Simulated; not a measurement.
# O9B6, PBE: a self-consistent calculation at fixed positions

Program: an electronic-structure code (development build), plane waves with its own PAW datasets. The cell is disordered. It was generated, and needn't be a real material.

## Input

Lengths are in Å, energies in eV and positions fractional. Keys for the starting density, mixing and convergence are left out.

```yaml
crystal:
  lattice:
    - [5.078733, -0.17793, -0.08439]
    - [-0.033386, 5.380618, -0.460002]
    - [-1.360719, -0.18859, 5.046485]
  atoms:
    - { symbol: O, position: [0.571009, 0.222966, 0.692531] }
    - { symbol: O, position: [0.045415, 0.562759, 0.741831] }
    - { symbol: O, position: [0.142165, 0.62893, 0.148496] }
    - { symbol: O, position: [0.692574, 0.445087, 0.4682] }
    - { symbol: O, position: [0.356868, 0.354237, 0.039318] }
    - { symbol: O, position: [0.975149, 0.21782, 0.797803] }
    - { symbol: B, position: [0.721567, 0.586523, 0.929793] }
    - { symbol: B, position: [0.633065, 0.002883, 0.007457] }
    - { symbol: B, position: [0.184186, 0.924406, 0.94693] }
    - { symbol: O, position: [0.456782, 0.03865, 0.330134] }
    - { symbol: O, position: [0.899807, 0.017142, 0.396238] }
    - { symbol: O, position: [0.535326, 0.689637, 0.22727] }
    - { symbol: B, position: [0.934824, 0.326191, 0.212104] }
    - { symbol: B, position: [0.245262, 0.818354, 0.54126] }
    - { symbol: B, position: [0.706277, 0.840703, 0.626912] }
kpoints:
  mp_grid: { grid: [4, 4, 4], shift: [0.0, 0.5, 0.0] }
magnetization:
  spin_polarized: false
scf:
  occupations: { method: fermi_dirac }
  lower_state_search: "off"
hamiltonian:
  pseudopotentials: { kind: paw }
  xc: pbe
basis:
  ecutwfc: 420
```

## Result

- Free energy: -5993.9555 eV per cell, -399.5970 eV per atom (its zero depends on the PAW datasets)
- Energy extrapolated to zero smearing: -5993.8191 eV per cell
- Valence electrons: 72
- k-points at the start of the run: 32
- Spin: not polarised

Electrons near each atom are the smooth valence density's integral over a sphere (radii in Å: O 0.95, B 1.15). The spheres may overlap, only waves up to 11 Å⁻¹ are summed, and the values aren't ionic charges.

| Atom | Electrons |
|---|---|
| O 1 | 5.31 |
| O 2 | 5.34 |
| O 3 | 5.39 |
| O 4 | 5.29 |
| O 5 | 5.25 |
| O 6 | 5.29 |
| B 7 | 2.10 |
| B 8 | 2.17 |
| B 9 | 2.13 |
| O 10 | 5.35 |
| O 11 | 5.39 |
| O 12 | 5.35 |
| B 13 | 2.04 |
| B 14 | 2.06 |
| B 15 | 2.16 |

Long-wave Fourier components of the smooth valence density, as its integral over the cell times exp(-iG·r), in electrons:

| h k l | d, Å | Re | Im |
|---|---|---|---|
| 0 1 0 | 5.348 | -3.08 | -3.71 |
| 0 0 1 | 4.984 | -0.57 | -2.88 |
| 1 0 0 | 4.873 | -1.89 | 3.50 |
| 1 0 -1 | 4.111 | 4.56 | -19.4 |
| 0 1 -1 | 3.914 | -14.8 | 2.95 |
| 1 -1 0 | 3.745 | -6.82 | 0.54 |
| 1 1 0 | 3.475 | 1.39 | 3.59 |
| 0 1 1 | 3.427 | 2.33 | -1.85 |
| 1 1 -1 | 3.334 | -2.44 | 5.28 |
| 1 -1 -1 | 3.189 | -1.12 | 8.93 |
| 1 0 1 | 3.078 | -1.01 | -1.70 |
| 1 -1 1 | 2.831 | 5.32 | 1.41 |
| 0 2 0 | 2.674 | 2.03 | -6.57 |
| 1 1 1 | 2.530 | -5.86 | 2.69 |

This state isn't known to be the ground state.
